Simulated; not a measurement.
# O2Ho2Se, PBE: a self-consistent calculation at fixed positions

Program: an electronic-structure code (development build), plane waves with its own PAW datasets. The cell matches entry 2310836 of the Crystallography Open Database, at 1.033 times its volume per atom.

## Input

Lengths are in Å, energies in eV and positions fractional. Keys for the starting density, mixing and convergence are left out.

```yaml
crystal:
  lattice:
    - [3.848484, 0.0, 0.0]
    - [-1.924242, 3.332887, 0.0]
    - [0.0, 0.0, 6.839728]
  atoms:
    - { symbol: O, position: [0.3333, 0.6667, 0.62] }
    - { symbol: O, position: [0.6667, 0.3333, 0.38] }
    - { symbol: Ho, position: [0.3333, 0.6667, 0.29] }
    - { symbol: Ho, position: [0.6667, 0.3333, 0.71] }
    - { symbol: Se, position: [0.0, 0.0, 0.0] }
kpoints:
  mp_grid: { grid: [5, 5, 3], shift: [0.0, 0.0, 0.0] }
magnetization:
  spin_polarized: false
scf:
  occupations: { method: fermi_dirac }
  lower_state_search: "off"
hamiltonian:
  pseudopotentials: { kind: paw }
  xc: pbe
basis:
  ecutwfc: 420
```

## Result

- Free energy: -29246.4994 eV per cell, -5849.2999 eV per atom (its zero depends on the PAW datasets)
- Energy extrapolated to zero smearing: -29245.8661 eV per cell
- Valence electrons: 70
- k-points at the start of the run: 24
- Spin: not polarised

Electrons near each atom are the smooth valence density's integral over a sphere (radii in Å: O 0.95, Ho 1.40, Se 1.40). The spheres may overlap, only waves up to 11 Å⁻¹ are summed, and the values aren't ionic charges.

| Atom | Electrons |
|---|---|
| O 1 | 5.67 |
| O 2 | 5.67 |
| Ho 3 | 19.01 |
| Ho 4 | 19.01 |
| Se 5 | 15.11 |

Long-wave Fourier components of the smooth valence density, as its integral over the cell times exp(-iG·r), in electrons:

| h k l | d, Å | Re | Im |
|---|---|---|---|
| 0 0 1 | 6.840 | -2.97 | 0.00 |
| 0 0 2 | 3.420 | -13.3 | 0.00 |
| 0 1 0 | 3.333 | -7.70 | 0.00 |
| 1 0 0 | 3.333 | -7.70 | 0.00 |
| 1 -1 0 | 3.333 | -7.72 | 0.00 |
| 0 1 1 | 2.996 | 34.9 | 0.00 |
| 0 1 -1 | 2.996 | 0.30 | 0.00 |
| 1 0 1 | 2.996 | 0.30 | 0.00 |
| 1 0 -1 | 2.996 | 34.9 | 0.00 |
| 1 -1 1 | 2.996 | 34.9 | 0.00 |
| 1 -1 -1 | 2.996 | 0.32 | 0.00 |
| 0 1 2 | 2.387 | 15.9 | 0.00 |
| 0 1 -2 | 2.387 | 21.8 | 0.00 |
| 1 0 2 | 2.387 | 21.8 | 0.00 |

This state isn't known to be the ground state.
